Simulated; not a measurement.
# O3PbV, HSE06: a self-consistent calculation at fixed positions

Program: an electronic-structure code (development build), plane waves with its own PAW datasets. The cell is a crystal's, with a point defect. It was generated, and needn't be a real material.

## Input

Lengths are in Å, energies in eV and positions fractional. Keys for the starting density, mixing and convergence are left out.

```yaml
crystal:
  lattice:
    - [3.825215, -0.048991, -0.079875]
    - [-0.048991, 3.81959, -0.133478]
    - [-0.098167, -0.164045, 4.781312]
  atoms:
    - { symbol: O, position: [0.983937, 0.970392, 0.976806] }
    - { symbol: Pb, position: [0.494453, 0.515298, 0.567528] }
    - { symbol: O, position: [0.508102, 0.976722, 0.864539] }
    - { symbol: O, position: [0.983111, 0.515287, 0.890037] }
    - { symbol: V, position: [0.993378, 0.99089, 0.372298], spin: 2.0 }
kpoints:
  mp_grid: { grid: [5, 5, 4], shift: [0, 0, 0] }
magnetization:
  spin_polarized: true
scf:
  occupations: { method: fermi_dirac }
hamiltonian:
  pseudopotentials: { kind: paw }
  xc: hse06
basis:
  ecutwfc: 420
```

## Result

- Free energy: -16512.1084 eV per cell, -3302.4217 eV per atom (its zero depends on the PAW datasets)
- Energy extrapolated to zero smearing: -16512.0899 eV per cell
- Valence electrons: 45
- k-points at the start of the run: 51
- Spin: collinear
- Total spin moment of the cell: about 4.0 μB

Electrons near each atom are the smooth valence density's integral over a sphere (radii in Å: O 0.95, Pb 1.40, V 1.40). The spheres may overlap, only waves up to 11 Å⁻¹ are summed, and the values aren't ionic charges. The spin moments are the program's own, from other spheres that don't overlap.

| Atom | Electrons | Spin moment, μB |
|---|---|---|
| O 1 | 5.47 | -0.18 |
| Pb 2 | 12.09 | 0.01 |
| O 3 | 5.46 | 0.64 |
| O 4 | 5.43 | 0.29 |
| V 5 | 12.14 | 2.02 |

Long-wave Fourier components of the smooth valence density, as its integral over the cell times exp(-iG·r), in electrons:

| h k l | d, Å | Re | Im |
|---|---|---|---|
| 0 0 1 | 4.769 | -4.03 | 4.82 |
| 1 0 0 | 3.822 | 5.18 | 1.31 |
| 0 1 0 | 3.812 | 5.15 | 3.46 |
| 0 1 -1 | 3.085 | 5.70 | 8.64 |
| 1 0 -1 | 3.047 | 5.96 | 10.0 |
| 1 0 1 | 2.922 | 5.39 | -7.92 |
| 0 1 1 | 2.881 | 3.74 | -7.19 |
| 1 -1 0 | 2.737 | 10.3 | 0.39 |
| 1 1 0 | 2.662 | 9.76 | 1.02 |
| 1 1 -1 | 2.406 | -12.6 | 7.86 |
| 1 -1 1 | 2.394 | -11.9 | -8.23 |
| 0 0 2 | 2.385 | 7.34 | 10.9 |
| 1 -1 -1 | 2.354 | -10.9 | 6.23 |
| 1 1 1 | 2.250 | -10.2 | -6.53 |

This state isn't known to be the ground state. A hybrid can settle in a wrong state on a partly filled d or f shell, so these values are doubtful.
